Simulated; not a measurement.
# BaDy2, LDA: a self-consistent calculation at fixed positions

Program: an electronic-structure code (development build), plane waves with its own PAW datasets. The cell is a known structure type with other elements put in, at an estimated volume. It was generated, and needn't be a real material.

## Input

Lengths are in Å, energies in eV and positions fractional. Keys for the starting density, mixing and convergence are left out.

```yaml
crystal:
  lattice:
    - [0.0, 3.65732831, 3.65732831]
    - [3.65732831, 0.0, 3.65732831]
    - [3.65732831, 3.65732831, 0.0]
  atoms:
    - { symbol: Ba, position: [0.0, 0.0, 0.0] }
    - { symbol: Dy, position: [0.25, 0.25, 0.25], spin: 5, spin_axis: [1.0, 0.0, 0.0] }
    - { symbol: Dy, position: [0.75, 0.75, 0.75], spin: 5, spin_axis: [1.0, 0.0, 0.0] }
kpoints:
  mp_grid: { grid: [4, 4, 4], shift: [0.0, 0.0, 0.0] }
magnetization:
  noncollinear: true
  spin_orbit: false
  spin_spiral: { q: [0.0, 0.0, 0.0] }
scf:
  occupations: { method: fermi_dirac }
hamiltonian:
  pseudopotentials: { kind: paw }
  xc: lda
basis:
  ecutwfc: 420
```

## Result

- Free energy: -26558.2234 eV per cell, -8852.7411 eV per atom (its zero depends on the PAW datasets)
- Energy extrapolated to zero smearing: -26557.8095 eV per cell
- Valence electrons: 50
- k-points at the start of the run: 8
- Spin: spinor wavefunctions

Electrons near each atom are the smooth valence density's integral over a sphere (radii in Å: Ba 1.40, Dy 1.40). The spheres may overlap, only waves up to 11 Å⁻¹ are summed, and the values aren't ionic charges. The spin moments are the program's own, under a smooth weight round each atom that overlaps its neighbours', so an atom can show some of a neighbour's spin and they needn't add up to the total. Each is in the spiral's frame at its atom.

| Atom | Electrons | Spin moment (x, y, z), μB |
|---|---|---|
| Ba 1 | 7.71 | 0.00, 0.00, 0.00 |
| Dy 2 | 17.92 | 4.47, 0.00, 0.00 |
| Dy 3 | 17.92 | 4.47, 0.00, 0.00 |

Long-wave Fourier components of the smooth valence density, as its integral over the cell times exp(-iG·r), in electrons:

| h k l | d, Å | Re | Im |
|---|---|---|---|
| 0 1 0 | 4.223 | 5.47 | 0.00 |
| 1 0 0 | 4.223 | 5.47 | 0.00 |
| 0 0 1 | 4.223 | 5.47 | 0.00 |
| 1 1 1 | 4.223 | 5.47 | 0.00 |
| 1 1 0 | 3.657 | -23.8 | 0.00 |
| 0 1 1 | 3.657 | -23.8 | 0.00 |
| 1 0 1 | 3.657 | -23.8 | 0.00 |
| 1 -1 0 | 2.586 | 24.8 | 0.00 |
| 0 1 -1 | 2.586 | 24.8 | 0.00 |
| 1 0 -1 | 2.586 | 24.8 | 0.00 |
| 1 2 1 | 2.586 | 24.8 | 0.00 |
| 2 1 1 | 2.586 | 24.8 | 0.00 |
| 1 1 2 | 2.586 | 24.8 | 0.00 |
| 0 1 2 | 2.205 | 1.41 | 0.00 |

This state isn't known to be the ground state. An open f shell has many self-consistent states, and a run often ends in a higher one.
